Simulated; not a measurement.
# ReYSr2O6, r2SCAN: a self-consistent calculation at fixed positions

Program: an electronic-structure code (development build), plane waves with its own PAW datasets. The cell is a known structure type with other elements put in, at an estimated volume. It was generated, and needn't be a real material.

## Input

Lengths are in Å, energies in eV and positions fractional. Keys for the starting density, mixing and convergence are left out.

```yaml
crystal:
  lattice:
    - [0.0, 4.1769942, 4.1769942]
    - [4.1769942, 0.0, 4.1769942]
    - [4.1769942, 4.1769942, 0.0]
  atoms:
    - { symbol: Re, position: [0.0, 0.0, 0.0], spin: 2.0 }
    - { symbol: "Y", position: [0.5, 0.5, 0.5] }
    - { symbol: Sr, position: [0.25, 0.25, 0.25] }
    - { symbol: Sr, position: [0.75, 0.75, 0.75] }
    - { symbol: O, position: [0.766938365, 0.233061635, 0.233061635] }
    - { symbol: O, position: [0.233061635, 0.766938365, 0.766938365] }
    - { symbol: O, position: [0.233061635, 0.766938365, 0.233061635] }
    - { symbol: O, position: [0.766938365, 0.233061635, 0.766938365] }
    - { symbol: O, position: [0.233061635, 0.233061635, 0.766938365] }
    - { symbol: O, position: [0.766938365, 0.766938365, 0.233061635] }
kpoints:
  mp_grid: { grid: [4, 4, 4], shift: [0.0, 0.0, 0.0] }
magnetization:
  spin_polarized: true
scf:
  occupations: { method: fermi_dirac }
hamiltonian:
  pseudopotentials: { kind: paw }
  xc: r2scan
basis:
  ecutwfc: 500
```

## Result

- Free energy: -25275.2676 eV per cell, -2527.5268 eV per atom (its zero depends on the PAW datasets)
- Energy extrapolated to zero smearing: -25275.2190 eV per cell
- Valence electrons: 82
- k-points at the start of the run: 8
- Spin: collinear
- Total spin moment of the cell: about 2.0 μB

Electrons near each atom are the smooth valence density's integral over a sphere (radii in Å: Re 1.40, Y 1.40, Sr 1.40, O 0.95). The spheres may overlap, only waves up to 11 Å⁻¹ are summed, and the values aren't ionic charges. The spin moments are the program's own, from other spheres that don't overlap.

| Atom | Electrons | Spin moment, μB |
|---|---|---|
| Re 1 | 14.48 | 0.91 |
| Y 2 | 9.15 | 0.02 |
| Sr 3 | 7.93 | 0.01 |
| Sr 4 | 7.93 | 0.01 |
| O 5 | 5.76 | 0.03 |
| O 6 | 5.76 | 0.03 |
| O 7 | 5.76 | 0.03 |
| O 8 | 5.76 | 0.03 |
| O 9 | 5.76 | 0.03 |
| O 10 | 5.76 | 0.03 |

Long-wave Fourier components of the smooth valence density, as its integral over the cell times exp(-iG·r), in electrons:

| h k l | d, Å | Re | Im |
|---|---|---|---|
| 0 0 1 | 4.823 | 7.01 | 0.00 |
| 0 1 0 | 4.823 | 7.01 | 0.00 |
| 1 0 0 | 4.823 | 7.01 | 0.00 |
| 1 1 1 | 4.823 | 7.01 | 0.00 |
| 0 1 1 | 4.177 | 15.9 | 0.00 |
| 1 0 1 | 4.177 | 15.9 | 0.00 |
| 1 1 0 | 4.177 | 15.9 | 0.00 |
| 1 2 1 | 2.954 | 13.5 | 0.00 |
| 2 1 1 | 2.954 | 13.5 | 0.00 |
| 0 1 -1 | 2.954 | 13.5 | 0.00 |
| 1 0 -1 | 2.954 | 13.5 | 0.00 |
| 1 1 2 | 2.954 | 13.5 | 0.00 |
| 1 -1 0 | 2.954 | 13.5 | 0.00 |
| 0 1 2 | 2.519 | 1.51 | 0.00 |

This state isn't known to be the ground state.
